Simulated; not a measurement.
# Tb2Sb2, r2SCAN: a self-consistent calculation at fixed positions

Program: an electronic-structure code (development build), plane waves with its own PAW datasets. The cell is a known structure type with other elements put in, at an estimated volume. It was generated, and needn't be a real material.

## Input

Lengths are in Å, energies in eV and positions fractional. Keys for the starting density, mixing and convergence are left out.

```yaml
crystal:
  lattice:
    - [3.03840249, 3.03840249, 0.0]
    - [-3.03840249, 3.03840249, 0.0]
    - [0.0, 0.0, 6.07680499]
  atoms:
    - { symbol: Tb, position: [0.0, 0.0, 0.0], spin: 6.0 }
    - { symbol: Tb, position: [0.5, 0.5, 0.5], spin: 6.0 }
    - { symbol: Sb, position: [0.0, 0.0, 0.5] }
    - { symbol: Sb, position: [0.5, 0.5, 0.0] }
kpoints:
  mp_grid: { grid: [4, 4, 3], shift: [0.0, 0.0, 0.0] }
magnetization:
  spin_polarized: true
scf:
  occupations: { method: gaussian, width: 0.0603 }
hamiltonian:
  pseudopotentials: { kind: paw }
  xc: r2scan
basis:
  ecutwfc: 500
```

## Result

- Free energy: -32917.4371 eV per cell, -8229.3593 eV per atom (its zero depends on the PAW datasets)
- Energy extrapolated to zero smearing: -32917.4357 eV per cell
- Valence electrons: 68
- k-points at the start of the run: 12
- Spin: collinear
- Total spin moment of the cell: about 12.0 μB

Electrons near each atom are the smooth valence density's integral over a sphere (radii in Å: Tb 1.40, Sb 1.40). The spheres may overlap, only waves up to 11 Å⁻¹ are summed, and the values aren't ionic charges. The spin moments are the program's own, from other spheres that don't overlap.

| Atom | Electrons | Spin moment, μB |
|---|---|---|
| Tb 1 | 16.72 | 5.98 |
| Tb 2 | 16.72 | 5.98 |
| Sb 3 | 13.40 | -0.06 |
| Sb 4 | 13.40 | -0.06 |

Long-wave Fourier components of the smooth valence density, as its integral over the cell times exp(-iG·r), in electrons:

| h k l | d, Å | Re | Im |
|---|---|---|---|
| 1 0 1 | 3.508 | 5.39 | 0.00 |
| 1 0 -1 | 3.508 | 5.39 | 0.00 |
| 0 1 1 | 3.508 | 5.39 | 0.00 |
| 0 1 -1 | 3.508 | 5.39 | 0.00 |
| 0 0 2 | 3.038 | 41.2 | 0.00 |
| 1 -1 0 | 3.038 | 41.2 | 0.00 |
| 1 1 0 | 3.038 | 41.2 | 0.00 |
| 1 1 2 | 2.148 | 29.3 | 0.00 |
| 1 1 -2 | 2.148 | 29.3 | 0.00 |
| 1 -1 2 | 2.148 | 29.3 | 0.00 |
| 1 -1 -2 | 2.148 | 29.3 | 0.00 |
| 2 0 0 | 2.148 | 29.3 | 0.00 |
| 0 2 0 | 2.148 | 29.3 | 0.00 |
| 0 1 3 | 1.832 | 3.16 | 0.00 |

This state isn't known to be the ground state. An open f shell has many self-consistent states, and a run often ends in a higher one.
